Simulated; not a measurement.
# Na2MgC2O6, PBE: a self-consistent calculation at fixed positions

Program: an electronic-structure code (development build), plane waves with its own PAW datasets. The cell is strained, with displaced atoms. It was generated, and needn't be a real material.

## Input

Lengths are in Å, energies in eV and positions fractional. Keys for the starting density, mixing and convergence are left out.

```yaml
crystal:
  lattice:
    - [4.865624, 0.114845, -0.033111]
    - [-2.333354, 4.213528, 0.025579]
    - [-2.436299, 1.377754, 5.363456]
  atoms:
    - { symbol: Na, position: [0.20249, 0.798863, 0.593235] }
    - { symbol: Na, position: [0.806836, 0.178181, 0.418694] }
    - { symbol: Mg, position: [0.996646, 0.993112, 0.008451] }
    - { symbol: C, position: [0.404569, 0.573549, 0.219678] }
    - { symbol: C, position: [0.574, 0.412084, 0.776073] }
    - { symbol: O, position: [0.705071, 0.688092, 0.248126] }
    - { symbol: O, position: [0.321397, 0.787399, 0.24005] }
    - { symbol: O, position: [0.216794, 0.301115, 0.23035] }
    - { symbol: O, position: [0.303934, 0.3374, 0.762637] }
    - { symbol: O, position: [0.686237, 0.225527, 0.762414] }
    - { symbol: O, position: [0.802025, 0.721011, 0.782761] }
kpoints:
  mp_grid: { grid: [4, 5, 4], shift: [0.5, 0.0, 0.5] }
magnetization:
  spin_polarized: false
scf:
  occupations: { method: fermi_dirac }
  lower_state_search: "off"
hamiltonian:
  pseudopotentials: { kind: paw }
  xc: pbe
basis:
  ecutwfc: 420
```

## Result

- Free energy: -8807.4469 eV per cell, -800.6770 eV per atom (its zero depends on the PAW datasets)
- Energy extrapolated to zero smearing: -8807.4469 eV per cell
- Valence electrons: 72
- k-points at the start of the run: 40
- Spin: not polarised

Electrons near each atom are the smooth valence density's integral over a sphere (radii in Å: Na 1.40, Mg 1.40, C 1.06, O 0.95). The spheres may overlap, only waves up to 11 Å⁻¹ are summed, and the values aren't ionic charges.

| Atom | Electrons |
|---|---|
| Na 1 | 8.40 |
| Na 2 | 8.37 |
| Mg 3 | 9.86 |
| C 4 | 6.31 |
| C 5 | 6.16 |
| O 6 | 6.04 |
| O 7 | 5.98 |
| O 8 | 6.15 |
| O 9 | 6.18 |
| O 10 | 6.00 |
| O 11 | 5.90 |

Long-wave Fourier components of the smooth valence density, as the integral over the cell of the density times exp(-iG·r), in electrons:

| h k l | d, Å | Re | Im |
|---|---|---|---|
| 0 0 1 | 5.343 | -0.70 | -0.04 |
| 1 0 0 | 4.154 | 3.52 | -0.14 |
| 0 1 0 | 4.119 | 3.62 | 1.16 |
| 1 -1 -1 | 4.024 | 4.02 | -0.22 |
| 1 0 -1 | 3.813 | 7.68 | 0.18 |
| 0 1 1 | 3.774 | 6.56 | -0.73 |
| 1 -1 0 | 3.658 | 7.95 | 1.39 |
| 1 0 1 | 2.921 | -0.63 | -0.07 |
| 0 1 -1 | 2.914 | -1.75 | 1.27 |
| 1 -1 -2 | 2.900 | -1.79 | -1.03 |
| 0 0 2 | 2.672 | -15.3 | 0.09 |
| 1 0 -2 | 2.585 | 28.8 | 1.64 |
| 0 1 2 | 2.569 | 25.4 | -0.72 |
| 1 -1 1 | 2.518 | 26.9 | -2.24 |

This state isn't known to be the ground state.
